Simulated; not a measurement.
# K2I2, a composed functional: a self-consistent calculation at fixed positions

Program: an electronic-structure code (development build), plane waves with its own PAW datasets. The cell is strained, with displaced atoms. It was generated, and needn't be a real material.

## Input

Lengths are in Å, energies in eV and positions fractional. Keys for the starting density, mixing and convergence are left out.

```yaml
crystal:
  lattice:
    - [-3.578558, -0.102964, 3.539824]
    - [3.426452, -0.055918, 3.387718]
    - [0.047046, 6.924639, -0.158882]
  atoms:
    - { symbol: K, position: [0.067453, 0.981009, 0.005368] }
    - { symbol: K, position: [0.535136, 0.550891, 0.532783] }
    - { symbol: I, position: [0.986165, 0.967255, 0.509979] }
    - { symbol: I, position: [0.444294, 0.530939, 0.985383] }
kpoints:
  mp_grid: { grid: [4, 4, 3], shift: [0.0, 0.5, 0.5] }
magnetization:
  spin_polarized: false
scf:
  occupations: { method: fermi_dirac, width: 0.14 }
  lower_state_search: "off"
hamiltonian:
  pseudopotentials: { kind: paw }
  xc: { exchange: { rpw86: 0.39, b88: 0.61 }, correlation: pbe }
basis:
  ecutwfc: 420
```

## Result

- Free energy: -18193.9098 eV per cell, -4548.4774 eV per atom (its zero depends on the PAW datasets)
- Energy extrapolated to zero smearing: -18193.9098 eV per cell
- Valence electrons: 52
- k-points at the start of the run: 24
- Spin: not polarised

Electrons near each atom are the smooth valence density's integral over a sphere (radii in Å: K 1.40, I 1.40). The spheres may overlap, only waves up to 11 Å⁻¹ are summed, and the values aren't ionic charges.

| Atom | Electrons |
|---|---|
| K 1 | 7.89 |
| K 2 | 7.86 |
| I 3 | 15.17 |
| I 4 | 15.19 |

Long-wave Fourier components of the smooth valence density, as its integral over the cell times exp(-iG·r), in electrons:

| h k l | d, Å | Re | Im |
|---|---|---|---|
| 0 0 1 | 6.919 | 0.12 | 3.70 |
| 1 0 0 | 5.030 | 0.36 | -4.93 |
| 0 1 0 | 4.817 | 0.26 | 8.44 |
| 1 0 -1 | 4.152 | -12.8 | -7.70 |
| 0 1 -1 | 3.997 | -11.7 | 0.45 |
| 1 0 1 | 3.990 | -12.6 | -11.0 |
| 0 1 1 | 3.911 | -13.1 | -3.07 |
| 1 -1 0 | 3.500 | 31.8 | 2.22 |
| 0 0 2 | 3.459 | 33.3 | -1.99 |
| 1 1 0 | 3.459 | 32.4 | 0.46 |
| 1 1 -1 | 3.151 | 0.77 | -2.70 |
| 1 -1 -1 | 3.138 | -1.48 | 1.06 |
| 1 -1 1 | 3.108 | -2.70 | 5.83 |
| 1 1 1 | 3.039 | 1.05 | 1.95 |

This state isn't known to be the ground state.
